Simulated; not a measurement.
# Nd4Ni2O8, LDA +U: a self-consistent calculation at fixed positions

Program: an electronic-structure code (development build), plane waves with its own PAW datasets. The cell matches entry 2002239 of the Crystallography Open Database, at 0.969 times its volume per atom.

## Input

Lengths are in Å, energies in eV and positions fractional. Keys for the starting density, mixing and convergence are left out.

```yaml
crystal:
  lattice:
    - [-5.4070362, 0.0, 0.0]
    - [0.0, -2.70648628, 6.04074282]
    - [0.0, 2.70648628, 6.04074282]
  atoms:
    - { symbol: Nd, position: [0.989, 0.361, 0.361] }
    - { symbol: Nd, position: [0.511, 0.861, 0.861] }
    - { symbol: Nd, position: [0.489, 0.139, 0.139] }
    - { symbol: Nd, position: [0.011, 0.639, 0.639] }
    - { symbol: Ni, position: [0.0, 0.0, 0.0] }
    - { symbol: Ni, position: [0.5, 0.5, 0.5] }
    - { symbol: O, position: [0.75, 0.739, 0.239] }
    - { symbol: O, position: [0.25, 0.761, 0.261] }
    - { symbol: O, position: [0.25, 0.261, 0.761] }
    - { symbol: O, position: [0.75, 0.239, 0.739] }
    - { symbol: O, position: [0.946, 0.176, 0.176] }
    - { symbol: O, position: [0.554, 0.676, 0.676] }
    - { symbol: O, position: [0.446, 0.324, 0.324] }
    - { symbol: O, position: [0.054, 0.824, 0.824] }
  symmetry: { detect: false, time_reversal: true }
kpoints:
  mp_grid: { grid: [4, 4, 4], shift: [0.5, 0.0, 0.0] }
magnetization:
  spin_polarized: true
scf:
  occupations: { method: fermi_dirac }
  lower_state_search: "off"
hamiltonian:
  pseudopotentials: { kind: paw }
  xc: lda
  hubbard:
    projectors: all-electron-ortho-atomic
    sites:
      - { species: Nd, l: f, u_eff: 5.28 }
      - { species: Ni, l: d, u_eff: 5.34 }
basis:
  ecutwfc: 420
```

## Result

- Free energy: -44573.1393 eV per cell, -3183.7957 eV per atom (its zero depends on the PAW datasets)
- Energy extrapolated to zero smearing: -44573.1393 eV per cell
- Valence electrons: 140
- k-points at the start of the run: 32
- Spin: collinear
- Total spin moment of the cell: about 0.0 μB

Electrons near each atom are the smooth valence density's integral over a sphere (radii in Å: Nd 1.40, Ni 1.38, O 0.95). The spheres may overlap, only waves up to 11 Å⁻¹ are summed, and the values aren't ionic charges. The spin moments are the program's own, from other spheres that don't overlap.

| Atom | Electrons | Spin moment, μB |
|---|---|---|
| Nd 1 | 11.52 | -2.86 |
| Nd 2 | 11.52 | 2.86 |
| Nd 3 | 11.52 | 2.86 |
| Nd 4 | 11.52 | -2.86 |
| Ni 5 | 18.45 | -1.51 |
| Ni 6 | 18.45 | 1.51 |
| O 7 | 5.75 | 0.00 |
| O 8 | 5.75 | 0.00 |
| O 9 | 5.75 | 0.00 |
| O 10 | 5.75 | 0.00 |
| O 11 | 5.62 | -0.04 |
| O 12 | 5.62 | 0.04 |
| O 13 | 5.62 | 0.04 |
| O 14 | 5.62 | -0.04 |

Long-wave Fourier components of the smooth valence density, as its integral over the cell times exp(-iG·r), in electrons:

| h k l | d, Å | Re | Im |
|---|---|---|---|
| 0 1 1 | 6.041 | 34.3 | 0.00 |
| 1 1 1 | 4.029 | 0.34 | 0.00 |
| 1 -1 -1 | 4.029 | -0.34 | 0.00 |
| 1 0 1 | 3.647 | 17.0 | 0.00 |
| 1 0 -1 | 3.647 | 17.0 | 0.00 |
| 1 1 0 | 3.647 | 17.0 | 0.00 |
| 1 -1 0 | 3.647 | 17.0 | 0.00 |
| 0 2 2 | 3.020 | 14.8 | 0.00 |
| 1 1 2 | 2.774 | 30.5 | 0.00 |
| 1 2 1 | 2.774 | 30.5 | 0.00 |
| 1 -2 -1 | 2.774 | 30.5 | 0.00 |
| 1 -1 -2 | 2.774 | 30.5 | 0.00 |
| 0 1 -1 | 2.707 | 48.5 | 0.00 |
| 2 0 0 | 2.704 | 44.5 | 0.00 |

This state isn't known to be the ground state. An open f shell has many self-consistent states, and a run often ends in a higher one.
